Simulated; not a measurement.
# Ag6Te4Rb2, PBE: a self-consistent calculation at fixed positions

Program: an electronic-structure code (development build), plane waves with its own PAW datasets. The cell is strained, with displaced atoms. It was generated, and needn't be a real material.

## Input

Lengths are in Å, energies in eV and positions fractional. Keys for the starting density, mixing and convergence are left out.

```yaml
crystal:
  lattice:
    - [-0.112512, 4.778125, -0.086847]
    - [9.080858, -2.602853, 0.057589]
    - [3.676192, 0.071233, -8.455527]
  atoms:
    - { symbol: Ag, position: [0.645809, 0.361306, 0.536616] }
    - { symbol: Ag, position: [0.298361, 0.616095, 0.482818] }
    - { symbol: Te, position: [0.467045, 0.02156, 0.805175] }
    - { symbol: Te, position: [0.518265, 0.9775, 0.236213] }
    - { symbol: Te, position: [0.210337, 0.388833, 0.335133] }
    - { symbol: Te, position: [0.75924, 0.609815, 0.669812] }
    - { symbol: Ag, position: [0.053282, 0.092844, 0.58722] }
    - { symbol: Ag, position: [0.946675, 0.87543, 0.403541] }
    - { symbol: Rb, position: [0.149483, 0.285035, 0.951069] }
    - { symbol: Rb, position: [0.891285, 0.71571, 0.070558] }
    - { symbol: Ag, position: [0.631785, 0.193326, 0.372829] }
    - { symbol: Ag, position: [0.417646, 0.831273, 0.654225] }
kpoints:
  mp_grid: { grid: [4, 2, 2], shift: [0.0, 0.5, 0.5] }
magnetization:
  spin_polarized: false
scf:
  occupations: { method: fermi_dirac }
  lower_state_search: "off"
hamiltonian:
  pseudopotentials: { kind: paw }
  xc: pbe
basis:
  ecutwfc: 420
```

## Result

- Free energy: -80001.7051 eV per cell, -6666.8088 eV per atom (its zero depends on the PAW datasets)
- Energy extrapolated to zero smearing: -80001.7023 eV per cell
- Valence electrons: 196
- k-points at the start of the run: 8
- Spin: not polarised

Electrons near each atom are the smooth valence density's integral over a sphere (radii in Å: Ag 1.40, Te 1.40, Rb 1.40). The spheres may overlap, only waves up to 11 Å⁻¹ are summed, and the values aren't ionic charges.

| Atom | Electrons |
|---|---|
| Ag 1 | 18.03 |
| Ag 2 | 17.98 |
| Te 3 | 14.13 |
| Te 4 | 14.14 |
| Te 5 | 14.15 |
| Te 6 | 14.14 |
| Ag 7 | 17.98 |
| Ag 8 | 18.07 |
| Rb 9 | 7.44 |
| Rb 10 | 7.45 |
| Ag 11 | 18.11 |
| Ag 12 | 18.00 |

Long-wave Fourier components of the smooth valence density, as its integral over the cell times exp(-iG·r), in electrons:

| h k l | d, Å | Re | Im |
|---|---|---|---|
| 0 0 1 | 8.457 | -81.7 | 1.64 |
| 0 1 0 | 8.271 | 21.0 | -0.17 |
| 0 1 1 | 7.622 | -8.54 | 3.03 |
| 0 1 -1 | 5.001 | 19.3 | 0.53 |
| 1 -1 0 | 4.657 | -12.8 | -2.53 |
| 0 1 2 | 4.575 | -2.37 | -2.23 |
| 1 0 0 | 4.516 | -21.2 | -0.57 |
| 0 2 1 | 4.487 | 19.7 | 2.86 |
| 1 0 1 | 4.245 | 6.28 | -10.3 |
| 0 0 2 | 4.229 | 10.1 | 3.07 |
| 1 -1 -1 | 4.218 | -11.7 | -1.84 |
| 0 2 0 | 4.136 | 2.54 | 4.31 |
| 1 -1 1 | 3.954 | 7.07 | 1.83 |
| 0 2 2 | 3.811 | -37.6 | -7.78 |

This state isn't known to be the ground state.
